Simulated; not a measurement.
# Au4Pb4O4, r2SCAN: a self-consistent calculation at fixed positions

Program: an electronic-structure code (development build), plane waves with its own PAW datasets. The cell is a known structure type with other elements put in, at an estimated volume. It was generated, and needn't be a real material.

## Input

Lengths are in Å, energies in eV and positions fractional. Keys for the starting density, mixing and convergence are left out.

```yaml
crystal:
  lattice:
    - [0.0, 0.0, 5.504911]
    - [4.700076, -4.700076, 2.752456]
    - [4.700076, 4.700076, -2.752456]
  atoms:
    - { symbol: Au, position: [0.1482, 0.0, 0.2964] }
    - { symbol: Au, position: [0.1482, 0.7036, 0.0] }
    - { symbol: Au, position: [0.8518, 0.0, 0.7036] }
    - { symbol: Au, position: [0.8518, 0.2964, 0.0] }
    - { symbol: Pb, position: [0.5, 0.682, 0.682] }
    - { symbol: Pb, position: [0.182, 0.318, 0.682] }
    - { symbol: Pb, position: [0.5, 0.318, 0.318] }
    - { symbol: Pb, position: [0.818, 0.682, 0.318] }
    - { symbol: O, position: [0.0, 0.378, 0.378] }
    - { symbol: O, position: [0.378, 0.622, 0.378] }
    - { symbol: O, position: [0.0, 0.622, 0.622] }
    - { symbol: O, position: [0.622, 0.378, 0.622] }
kpoints:
  mp_grid: { grid: [4, 3, 3], shift: [0.0, 0.0, 0.0] }
magnetization:
  spin_polarized: false
scf:
  occupations: { method: cold, width: 0.0213 }
  lower_state_search: "off"
hamiltonian:
  pseudopotentials: { kind: paw }
  xc: r2scan
basis:
  ecutwfc: 500
```

## Result

- Free energy: -102602.6874 eV per cell, -8550.2239 eV per atom (its zero depends on the PAW datasets)
- Energy extrapolated to zero smearing: -102602.6872 eV per cell
- Valence electrons: 156
- k-points at the start of the run: 14
- Spin: not polarised

Electrons near each atom are the smooth valence density's integral over a sphere (radii in Å: Au 1.40, Pb 1.40, O 0.95). The spheres may overlap, only waves up to 11 Å⁻¹ are summed, and the values aren't ionic charges.

| Atom | Electrons |
|---|---|
| Au 1 | 17.70 |
| Au 2 | 17.70 |
| Au 3 | 17.70 |
| Au 4 | 17.70 |
| Pb 5 | 12.15 |
| Pb 6 | 12.16 |
| Pb 7 | 12.15 |
| Pb 8 | 12.16 |
| O 9 | 5.74 |
| O 10 | 5.74 |
| O 11 | 5.74 |
| O 12 | 5.74 |

Long-wave Fourier components of the smooth valence density, as its integral over the cell times exp(-iG·r), in electrons:

| h k l | d, Å | Re | Im |
|---|---|---|---|
| 0 0 1 | 6.647 | -11.7 | 0.00 |
| 0 1 0 | 6.647 | -11.7 | 0.00 |
| 1 0 -1 | 4.750 | 27.6 | 0.00 |
| 1 1 0 | 4.750 | 27.6 | 0.00 |
| 1 1 -1 | 4.750 | 27.7 | 0.00 |
| 1 0 0 | 4.750 | 27.7 | 0.00 |
| 0 1 1 | 4.700 | 0.59 | 0.00 |
| 0 1 -1 | 4.700 | 0.60 | 0.00 |
| 1 0 1 | 3.341 | 2.48 | 0.00 |
| 1 0 -2 | 3.341 | 2.48 | 0.00 |
| 1 1 1 | 3.341 | 2.48 | 0.00 |
| 1 1 -2 | 3.341 | 2.48 | 0.00 |
| 1 2 0 | 3.341 | 2.48 | 0.00 |
| 1 2 -1 | 3.341 | 2.48 | 0.00 |

This state isn't known to be the ground state.
